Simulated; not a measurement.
# Pb3P, PBE: a self-consistent calculation at fixed positions

Program: an electronic-structure code (development build), plane waves with its own PAW datasets. The cell is a known structure type with other elements put in, then strained and with its atoms displaced. It was generated, and needn't be a real material.

## Input

Lengths are in Å, energies in eV and positions fractional. Keys for the starting density, mixing and convergence are left out.

```yaml
crystal:
  lattice:
    - [4.711763, -0.031125, -0.14371]
    - [-0.031125, 4.658761, -0.053944]
    - [-0.14371, -0.053944, 4.61471]
  atoms:
    - { symbol: Pb, position: [0.934277, 0.483055, 0.433074] }
    - { symbol: Pb, position: [0.487781, 0.015263, 0.517705] }
    - { symbol: Pb, position: [0.636524, 0.472514, 0.022646] }
    - { symbol: P, position: [0.971936, 0.977025, 0.028796] }
kpoints:
  mp_grid: { grid: [4, 4, 4], shift: [0.0, 0.5, 0.0] }
magnetization:
  spin_polarized: false
scf:
  occupations: { method: fermi_dirac }
  lower_state_search: "off"
hamiltonian:
  pseudopotentials: { kind: paw }
  xc: pbe
basis:
  ecutwfc: 420
```

## Result

- Free energy: -36470.3702 eV per cell, -9117.5925 eV per atom (its zero depends on the PAW datasets)
- Energy extrapolated to zero smearing: -36470.3408 eV per cell
- Valence electrons: 47
- k-points at the start of the run: 32
- Spin: not polarised

Electrons near each atom are the smooth valence density's integral over a sphere (radii in Å: Pb 1.40, P 1.39). The spheres may overlap, only waves up to 11 Å⁻¹ are summed, and the values aren't ionic charges.

| Atom | Electrons |
|---|---|
| Pb 1 | 12.37 |
| Pb 2 | 11.98 |
| Pb 3 | 12.41 |
| P 4 | 4.26 |

Long-wave Fourier components of the smooth valence density, as its integral over the cell times exp(-iG·r), in electrons:

| h k l | d, Å | Re | Im |
|---|---|---|---|
| 1 0 0 | 4.705 | -4.42 | 11.9 |
| 0 1 0 | 4.657 | -7.04 | -3.43 |
| 0 0 1 | 4.607 | -6.26 | -5.12 |
| 1 0 -1 | 3.398 | -4.45 | 7.94 |
| 1 -1 0 | 3.334 | -9.55 | -10.9 |
| 0 1 -1 | 3.315 | -6.14 | -4.50 |
| 1 1 0 | 3.286 | -6.85 | -8.36 |
| 0 1 1 | 3.237 | -6.85 | 5.35 |
| 1 0 1 | 3.195 | 0.34 | 0.53 |
| 1 1 -1 | 2.755 | 20.6 | -1.52 |
| 1 -1 -1 | 2.736 | 18.8 | -3.80 |
| 1 -1 1 | 2.667 | 15.2 | -1.46 |
| 1 1 1 | 2.603 | 15.4 | -0.21 |
| 2 0 0 | 2.352 | 9.07 | -0.31 |

This state isn't known to be the ground state.
